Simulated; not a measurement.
# TmBi2BrO4Pt4Ge4, r2SCAN: a self-consistent calculation at fixed positions

Program: an electronic-structure code (development build), plane waves with its own PAW datasets. The cell is a stack of two films. It was generated, and needn't be a real material.

## Input

Lengths are in Å, energies in eV and positions fractional. Keys for the starting density, mixing and convergence are left out.

```yaml
crystal:
  lattice:
    - [8.664607, 0.013871, -0.022864]
    - [-0.005989, -3.749297, -0.007339]
    - [-0.021686, 0.016124, 8.249995]
  atoms:
    - { symbol: Tm, position: [0.097318, 0.021811, 0.125936] }
    - { symbol: Bi, position: [0.802239, 0.535111, 0.37368] }
    - { symbol: Bi, position: [0.351746, 0.539016, 0.377603] }
    - { symbol: Br, position: [0.589112, 0.024354, 0.133285] }
    - { symbol: O, position: [0.956321, 0.012331, 0.371302] }
    - { symbol: O, position: [0.942244, 0.522866, 0.137335] }
    - { symbol: O, position: [0.225151, 0.032124, 0.377249] }
    - { symbol: O, position: [0.247941, 0.514745, 0.132566] }
    - { symbol: Pt, position: [0.888324, 0.834532, 0.906327] }
    - { symbol: Pt, position: [0.396547, 0.378043, 0.917731] }
    - { symbol: Pt, position: [0.703032, 0.871563, 0.596516] }
    - { symbol: Pt, position: [0.229167, 0.380703, 0.601664] }
    - { symbol: Ge, position: [0.201039, 0.84187, 0.799631] }
    - { symbol: Ge, position: [0.521371, 0.405354, 0.628636] }
    - { symbol: Ge, position: [0.591302, 0.862441, 0.887719] }
    - { symbol: Ge, position: [0.937014, 0.357451, 0.709804] }
kpoints:
  mp_grid: { grid: [2, 5, 3], shift: [0.5, 0.0, 0.5] }
magnetization:
  spin_polarized: false
scf:
  occupations: { method: fermi_dirac }
  lower_state_search: standard
hamiltonian:
  pseudopotentials: { kind: paw }
  xc: r2scan
basis:
  ecutwfc: 500
```

## Result

- Free energy: -110165.4160 eV per cell, -6885.3385 eV per atom (its zero depends on the PAW datasets)
- Energy extrapolated to zero smearing: -110165.2082 eV per cell
- Valence electrons: 212
- k-points at the start of the run: 15
- Spin: not polarised

Electrons near each atom are the smooth valence density's integral over a sphere (radii in Å: Tm 1.40, Bi 1.40, Br 1.40, O 0.95, Pt 1.40, Ge 1.40). The spheres may overlap, only waves up to 11 Å⁻¹ are summed, and the values aren't ionic charges.

| Atom | Electrons |
|---|---|
| Tm 1 | 21.05 |
| Bi 2 | 12.93 |
| Bi 3 | 13.35 |
| Br 4 | 6.40 |
| O 5 | 5.58 |
| O 6 | 5.63 |
| O 7 | 5.71 |
| O 8 | 5.69 |
| Pt 9 | 17.09 |
| Pt 10 | 17.11 |
| Pt 11 | 17.33 |
| Pt 12 | 17.54 |
| Ge 13 | 13.07 |
| Ge 14 | 13.30 |
| Ge 15 | 13.45 |
| Ge 16 | 12.95 |

Long-wave Fourier components of the smooth valence density, as its integral over the cell times exp(-iG·r), in electrons:

| h k l | d, Å | Re | Im |
|---|---|---|---|
| 1 0 0 | 8.665 | 9.53 | -13.5 |
| 0 0 1 | 8.250 | 2.55 | 24.4 |
| 1 0 -1 | 5.990 | 19.5 | 9.17 |
| 1 0 1 | 5.959 | 1.05 | -24.0 |
| 2 0 0 | 4.332 | -9.47 | 3.42 |
| 0 0 2 | 4.125 | 1.37 | -2.63 |
| 2 0 -1 | 3.844 | 28.7 | -4.15 |
| 2 0 1 | 3.827 | 27.0 | -1.10 |
| 0 1 0 | 3.749 | -3.50 | 6.85 |
| 1 0 -2 | 3.732 | -8.43 | 16.7 |
| 1 0 2 | 3.717 | -22.6 | -6.93 |
| 1 -1 0 | 3.445 | 43.3 | 8.09 |
| 1 1 0 | 3.437 | -1.49 | 14.9 |
| 0 1 -1 | 3.418 | 27.8 | 18.2 |

This state isn't known to be the ground state.
